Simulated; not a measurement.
# Si6Sc10, a composed functional: a self-consistent calculation at fixed positions

Program: an electronic-structure code (development build), plane waves with its own PAW datasets. The cell is a known structure type with other elements put in, at an estimated volume, with no exact symmetry. It was generated, and needn't be a real material.

## Input

Lengths are in Å, energies in eV and positions fractional. Keys for the starting density, mixing and convergence are left out.

```yaml
crystal:
  lattice:
    - [-0.06236894, 6.65345241, 0.04890077]
    - [6.84158759, -0.06236894, -0.02825521]
    - [3.41516396, 3.25131532, -6.23990081]
  atoms:
    - { symbol: Si, position: [0.256577, 0.262737, 0.500028] }
    - { symbol: Si, position: [0.758633, 0.735509, 0.501018] }
    - { symbol: Sc, position: [0.817186, 0.324869, 0.685594] }
    - { symbol: Sc, position: [0.307584, 0.480087, 0.696361] }
    - { symbol: Sc, position: [0.465782, 0.981266, 0.706055] }
    - { symbol: Sc, position: [0.972616, 0.817231, 0.701504] }
    - { symbol: Sc, position: [0.678278, 0.518996, 0.29628] }
    - { symbol: Sc, position: [0.191702, 0.692827, 0.301855] }
    - { symbol: Sc, position: [0.020705, 0.182601, 0.30367] }
    - { symbol: Sc, position: [0.508026, 0.002445, 0.309656] }
    - { symbol: Sc, position: [0.008324, 0.012928, 0.976457] }
    - { symbol: Sc, position: [0.512424, 0.507605, 0.992621] }
    - { symbol: Si, position: [0.873577, 0.368039, 0.005078] }
    - { symbol: Si, position: [0.372218, 0.129768, 0.004684] }
    - { symbol: Si, position: [0.132445, 0.613552, 0.001646] }
    - { symbol: Si, position: [0.621225, 0.879628, 0.000728] }
kpoints:
  mp_grid: { grid: [3, 3, 3], shift: [0.0, 0.0, 0.5] }
magnetization:
  spin_polarized: false
scf:
  occupations: { method: gaussian, width: 0.2261 }
  lower_state_search: "off"
hamiltonian:
  pseudopotentials: { kind: paw }
  xc:
    exchange: { pbe: { weight: 1.0, kappa: 0.596, mu: 0.2493 } }
    correlation: { pbe: { weight: 1.0, beta: 0.0633 } }
basis:
  ecutwfc: 420
```

## Result

- Free energy: -25251.2602 eV per cell, -1578.2038 eV per atom (its zero depends on the PAW datasets)
- Energy extrapolated to zero smearing: -25251.0119 eV per cell
- Valence electrons: 134
- k-points at the start of the run: 14
- Spin: not polarised

Electrons near each atom are the smooth valence density's integral over a sphere (radii in Å: Si 1.40, Sc 1.40). The spheres may overlap, only waves up to 11 Å⁻¹ are summed, and the values aren't ionic charges.

| Atom | Electrons |
|---|---|
| Si 1 | 3.53 |
| Si 2 | 3.48 |
| Sc 3 | 9.71 |
| Sc 4 | 9.74 |
| Sc 5 | 9.71 |
| Sc 6 | 9.71 |
| Sc 7 | 9.72 |
| Sc 8 | 9.74 |
| Sc 9 | 9.70 |
| Sc 10 | 9.69 |
| Sc 11 | 9.79 |
| Sc 12 | 9.82 |
| Si 13 | 3.71 |
| Si 14 | 3.71 |
| Si 15 | 3.69 |
| Si 16 | 3.74 |

Long-wave Fourier components of the smooth valence density, as its integral over the cell times exp(-iG·r), in electrons:

| h k l | d, Å | Re | Im |
|---|---|---|---|
| 0 0 1 | 6.250 | 0.37 | 1.61 |
| 0 1 1 | 6.021 | 1.18 | 0.45 |
| 0 1 0 | 5.981 | -0.41 | 0.65 |
| 1 0 0 | 5.907 | -0.28 | -1.60 |
| 1 0 1 | 5.838 | -0.59 | 2.28 |
| 1 -1 0 | 4.813 | 0.76 | -0.35 |
| 1 1 1 | 4.726 | -1.30 | -1.58 |
| 1 -1 -1 | 3.843 | 12.0 | -1.15 |
| 1 -1 1 | 3.784 | 13.7 | 1.45 |
| 1 1 0 | 3.778 | 11.6 | -4.34 |
| 1 1 2 | 3.761 | 13.0 | 2.19 |
| 0 1 2 | 3.571 | -2.32 | 1.87 |
| 1 0 -1 | 3.554 | -0.30 | -1.30 |
| 0 1 -1 | 3.546 | -0.31 | -0.45 |

This state isn't known to be the ground state.
